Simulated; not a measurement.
# In2O2Ge2, r2SCAN: a self-consistent calculation at fixed positions

Program: an electronic-structure code (development build), plane waves with its own PAW datasets. The cell is a known structure type with other elements put in, then strained and with its atoms displaced. It was generated, and needn't be a real material.

## Input

Lengths are in Å, energies in eV and positions fractional. Keys for the starting density, mixing and convergence are left out.

```yaml
crystal:
  lattice:
    - [4.079149, 0.100794, -0.059559]
    - [0.100794, 4.098536, -0.009596]
    - [-0.090282, -0.014546, 6.437447]
  atoms:
    - { symbol: In, position: [0.9911, 0.016965, 0.008037] }
    - { symbol: In, position: [0.510396, 0.518026, 0.009628] }
    - { symbol: O, position: [0.505411, 0.93343, 0.698147] }
    - { symbol: O, position: [0.002583, 0.489136, 0.286068] }
    - { symbol: Ge, position: [0.494567, 0.999666, 0.246359] }
    - { symbol: Ge, position: [0.947055, 0.500693, 0.723926] }
kpoints:
  mp_grid: { grid: [5, 5, 3], shift: [0.0, 0.0, 0.0] }
magnetization:
  spin_polarized: false
scf:
  occupations: { method: fermi_dirac }
  lower_state_search: "off"
hamiltonian:
  pseudopotentials: { kind: paw }
  xc: r2scan
basis:
  ecutwfc: 500
```

## Result

- Free energy: -20957.3663 eV per cell, -3492.8944 eV per atom (its zero depends on the PAW datasets)
- Energy extrapolated to zero smearing: -20957.3102 eV per cell
- Valence electrons: 66
- k-points at the start of the run: 38
- Spin: not polarised

Electrons near each atom are the smooth valence density's integral over a sphere (radii in Å: In 1.40, O 0.95, Ge 1.40). The spheres may overlap, only waves up to 11 Å⁻¹ are summed, and the values aren't ionic charges.

| Atom | Electrons |
|---|---|
| In 1 | 11.73 |
| In 2 | 11.75 |
| O 3 | 5.38 |
| O 4 | 5.40 |
| Ge 5 | 12.89 |
| Ge 6 | 12.59 |

Long-wave Fourier components of the smooth valence density, as its integral over the cell times exp(-iG·r), in electrons:

| h k l | d, Å | Re | Im |
|---|---|---|---|
| 0 0 1 | 6.435 | 17.5 | -1.62 |
| 0 1 0 | 4.095 | -0.36 | 1.88 |
| 1 0 0 | 4.074 | -0.67 | 4.43 |
| 1 0 -1 | 3.487 | 2.47 | -10.3 |
| 0 1 -1 | 3.460 | 3.81 | 11.0 |
| 0 1 1 | 3.449 | -0.56 | -12.0 |
| 1 0 1 | 3.399 | -5.19 | 11.1 |
| 0 0 2 | 3.218 | -11.2 | -6.20 |
| 1 1 0 | 2.962 | -12.3 | -6.99 |
| 1 -1 0 | 2.820 | -12.1 | 0.38 |
| 1 1 -1 | 2.715 | 13.1 | -0.83 |
| 1 1 1 | 2.667 | 20.2 | -0.32 |
| 1 -1 -1 | 2.599 | 14.8 | 0.77 |
| 1 -1 1 | 2.566 | 17.2 | 1.49 |

This state isn't known to be the ground state.
